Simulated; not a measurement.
# Cs2Ni2Br6, PBE: a self-consistent calculation at fixed positions

Program: an electronic-structure code (development build), plane waves with its own PAW datasets. The cell matches entry 1562944 of the Crystallography Open Database, at 0.993 times its volume per atom.

## Input

Lengths are in Å, energies in eV and positions fractional. Keys for the starting density, mixing and convergence are left out.

```yaml
crystal:
  lattice:
    - [7.414013, 0.0, 0.0]
    - [-3.707006, 6.420726, 0.0]
    - [0.0, 0.0, 6.187955]
  atoms:
    - { symbol: Cs, position: [0.3333, 0.6667, 0.75] }
    - { symbol: Cs, position: [0.6666, 0.3333, 0.25] }
    - { symbol: Ni, position: [0.0, 0.0, 0.0] }
    - { symbol: Ni, position: [0.0, 0.0, 0.5] }
    - { symbol: Br, position: [0.15752, 0.31504, 0.25] }
    - { symbol: Br, position: [0.84248, 0.15752, 0.75] }
    - { symbol: Br, position: [0.68496, 0.84248, 0.25] }
    - { symbol: Br, position: [0.84248, 0.68496, 0.75] }
    - { symbol: Br, position: [0.15752, 0.84248, 0.25] }
    - { symbol: Br, position: [0.31504, 0.15752, 0.75] }
kpoints:
  mp_grid: { grid: [3, 3, 3], shift: [0.0, 0.0, 0.5] }
magnetization:
  spin_polarized: false
scf:
  occupations: { method: fermi_dirac }
  lower_state_search: "off"
hamiltonian:
  pseudopotentials: { kind: paw }
  xc: pbe
basis:
  ecutwfc: 420
```

## Result

- Free energy: -39728.8385 eV per cell, -3972.8839 eV per atom (its zero depends on the PAW datasets)
- Energy extrapolated to zero smearing: -39728.6370 eV per cell
- Valence electrons: 96
- k-points at the start of the run: 8
- Spin: not polarised

Electrons near each atom are the smooth valence density's integral over a sphere (radii in Å: Cs 1.40, Ni 1.38, Br 1.40). The spheres may overlap, only waves up to 11 Å⁻¹ are summed, and the values aren't ionic charges.

| Atom | Electrons |
|---|---|
| Cs 1 | 6.67 |
| Cs 2 | 6.67 |
| Ni 3 | 17.34 |
| Ni 4 | 17.34 |
| Br 5 | 6.10 |
| Br 6 | 6.10 |
| Br 7 | 6.10 |
| Br 8 | 6.10 |
| Br 9 | 6.10 |
| Br 10 | 6.10 |

Long-wave Fourier components of the smooth valence density, as its integral over the cell times exp(-iG·r), in electrons:

| h k l | d, Å | Re | Im |
|---|---|---|---|
| 0 1 0 | 6.421 | 34.7 | 0.00 |
| 1 0 0 | 6.421 | 34.7 | 0.00 |
| 1 -1 0 | 6.421 | 34.7 | 0.00 |
| 0 1 1 | 4.456 | -1.98 | 0.00 |
| 0 1 -1 | 4.456 | 1.98 | 0.00 |
| 1 0 1 | 4.456 | 1.98 | 0.00 |
| 1 0 -1 | 4.456 | -1.98 | 0.00 |
| 1 -1 1 | 4.456 | -1.98 | 0.00 |
| 1 -1 -1 | 4.456 | 1.98 | 0.00 |
| 1 1 0 | 3.707 | 30.1 | 0.00 |
| 1 -2 0 | 3.707 | 30.1 | 0.00 |
| 2 -1 0 | 3.707 | 30.1 | 0.01 |
| 0 2 0 | 3.210 | 15.0 | 0.00 |
| 2 0 0 | 3.210 | 15.0 | 0.00 |

This state isn't known to be the ground state.
